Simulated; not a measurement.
# Hf2Zn4, r2SCAN: a self-consistent calculation at fixed positions

Program: an electronic-structure code (development build), plane waves with its own PAW datasets. The cell is strained, with displaced atoms. It was generated, and needn't be a real material.

## Input

Lengths are in Å, energies in eV and positions fractional. Keys for the starting density, mixing and convergence are left out.

```yaml
crystal:
  lattice:
    - [-0.017742, 3.657218, 3.690306]
    - [3.665933, 0.003185, 3.669379]
    - [3.643876, 3.614234, 0.025243]
  atoms:
    - { symbol: Hf, position: [0.000439, 0.998649, 0.990987] }
    - { symbol: Hf, position: [0.236212, 0.275639, 0.242786] }
    - { symbol: Zn, position: [0.648419, 0.627034, 0.625447] }
    - { symbol: Zn, position: [0.216199, 0.559638, 0.611335] }
    - { symbol: Zn, position: [0.663333, 0.59517, 0.129913] }
    - { symbol: Zn, position: [0.635696, 0.132361, 0.65063] }
kpoints:
  mp_grid: { grid: [4, 4, 4], shift: [0.5, 0.0, 0.5] }
magnetization:
  spin_polarized: false
scf:
  occupations: { method: fermi_dirac, width: 0.0363 }
  lower_state_search: "off"
hamiltonian:
  pseudopotentials: { kind: paw }
  xc: r2scan
basis:
  ecutwfc: 500
```

## Result

- Free energy: -44769.4746 eV per cell, -7461.5791 eV per atom (its zero depends on the PAW datasets)
- Energy extrapolated to zero smearing: -44769.4618 eV per cell
- Valence electrons: 100
- k-points at the start of the run: 32
- Spin: not polarised

Electrons near each atom are the smooth valence density's integral over a sphere (radii in Å: Hf 1.40, Zn 1.40). The spheres may overlap, only waves up to 11 Å⁻¹ are summed, and the values aren't ionic charges.

| Atom | Electrons |
|---|---|
| Hf 1 | 23.90 |
| Hf 2 | 23.92 |
| Zn 3 | 11.60 |
| Zn 4 | 11.69 |
| Zn 5 | 11.64 |
| Zn 6 | 11.72 |

Long-wave Fourier components of the smooth valence density, as its integral over the cell times exp(-iG·r), in electrons:

| h k l | d, Å | Re | Im |
|---|---|---|---|
| 1 0 0 | 4.252 | 7.22 | -6.62 |
| 1 1 1 | 4.224 | 5.71 | 10.2 |
| 0 1 0 | 4.219 | -0.18 | -11.4 |
| 0 0 1 | 4.186 | 8.14 | -5.38 |
| 1 1 0 | 3.667 | 0.61 | 1.52 |
| 0 1 1 | 3.664 | 4.87 | 4.36 |
| 1 0 1 | 3.634 | 3.51 | -2.60 |
| 2 1 1 | 2.598 | 32.2 | 3.84 |
| 1 -1 0 | 2.594 | 33.3 | 6.05 |
| 1 2 1 | 2.593 | 30.8 | 5.31 |
| 1 0 -1 | 2.590 | 32.7 | 5.71 |
| 1 1 2 | 2.566 | 30.1 | 1.08 |
| 0 1 -1 | 2.565 | 30.3 | -4.12 |
| 2 1 0 | 2.218 | 26.9 | 16.4 |

This state isn't known to be the ground state.
